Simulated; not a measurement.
# SrAs2Cu4, PBE: a self-consistent calculation at fixed positions

Program: an electronic-structure code (development build), plane waves with its own PAW datasets. The cell is a slab in vacuum. It was generated, and needn't be a real material.

## Input

Lengths are in Å, energies in eV and positions fractional. Keys for the starting density, mixing and convergence are left out.

```yaml
crystal:
  lattice:
    - [4.27401, 0.0, 0.0]
    - [-2.126805, 8.022368, 0.0]
    - [0.0, 0.0, 19.73127615]
  atoms:
    - { symbol: Sr, position: [0.380036, 0.967301, 0.53176609] }
    - { symbol: As, position: [0.67239, 0.668846, 0.56921185] }
    - { symbol: As, position: [0.935555, 0.225948, 0.46440021] }
    - { symbol: Cu, position: [0.519217, 0.368377, 0.54735278] }
    - { symbol: Cu, position: [0.128038, 0.518041, 0.49506459] }
    - { symbol: Cu, position: [0.516969, 0.314723, 0.43078815] }
    - { symbol: Cu, position: [0.619686, 0.664078, 0.43900906] }
kpoints:
  mp_grid: { grid: [4, 3, 1], shift: [0.5, 0.5, 0.0] }
magnetization:
  spin_polarized: false
scf:
  occupations: { method: fermi_dirac }
  lower_state_search: "off"
hamiltonian:
  pseudopotentials: { kind: paw }
  xc: pbe
efield:
  axis: 3
  dipole_correction: true
  amplitude: 0.281
basis:
  ecutwfc: 420
```

## Result

- Free energy: -39754.9190 eV per cell, -5679.2741 eV per atom (its zero depends on the PAW datasets)
- Energy extrapolated to zero smearing: -39754.8781 eV per cell
- Valence electrons: 116
- k-points at the start of the run: 6
- Spin: not polarised

Electrons near each atom are the smooth valence density's integral over a sphere (radii in Å: Sr 1.40, As 1.40, Cu 1.40). The spheres may overlap, only waves up to 11 Å⁻¹ are summed, and the values aren't ionic charges.

| Atom | Electrons |
|---|---|
| Sr 1 | 7.99 |
| As 2 | 13.90 |
| As 3 | 14.17 |
| Cu 4 | 18.40 |
| Cu 5 | 18.41 |
| Cu 6 | 18.59 |
| Cu 7 | 18.20 |

Long-wave Fourier components of the smooth valence density, as its integral over the cell times exp(-iG·r), in electrons:

| h k l | d, Å | Re | Im |
|---|---|---|---|
| 0 0 1 | 19.731 | -109 | -5.25 |
| 0 0 2 | 9.866 | 89.5 | 9.52 |
| 0 1 0 | 8.022 | -43.4 | -12.3 |
| 0 1 1 | 7.432 | 35.0 | 13.7 |
| 0 1 -1 | 7.432 | 46.7 | 10.4 |
| 0 0 3 | 6.577 | -62.1 | -12.0 |
| 0 1 2 | 6.224 | -23.8 | -14.2 |
| 0 1 -2 | 6.224 | -43.9 | -8.34 |
| 0 1 3 | 5.086 | 12.4 | 13.6 |
| 0 1 -3 | 5.086 | 35.4 | 6.18 |
| 0 0 4 | 4.933 | 32.1 | 12.4 |
| 0 1 4 | 4.202 | -3.05 | -11.7 |
| 0 1 -4 | 4.202 | -23.0 | -4.09 |
| 1 0 0 | 4.131 | -32.0 | 14.1 |

This state isn't known to be the ground state.
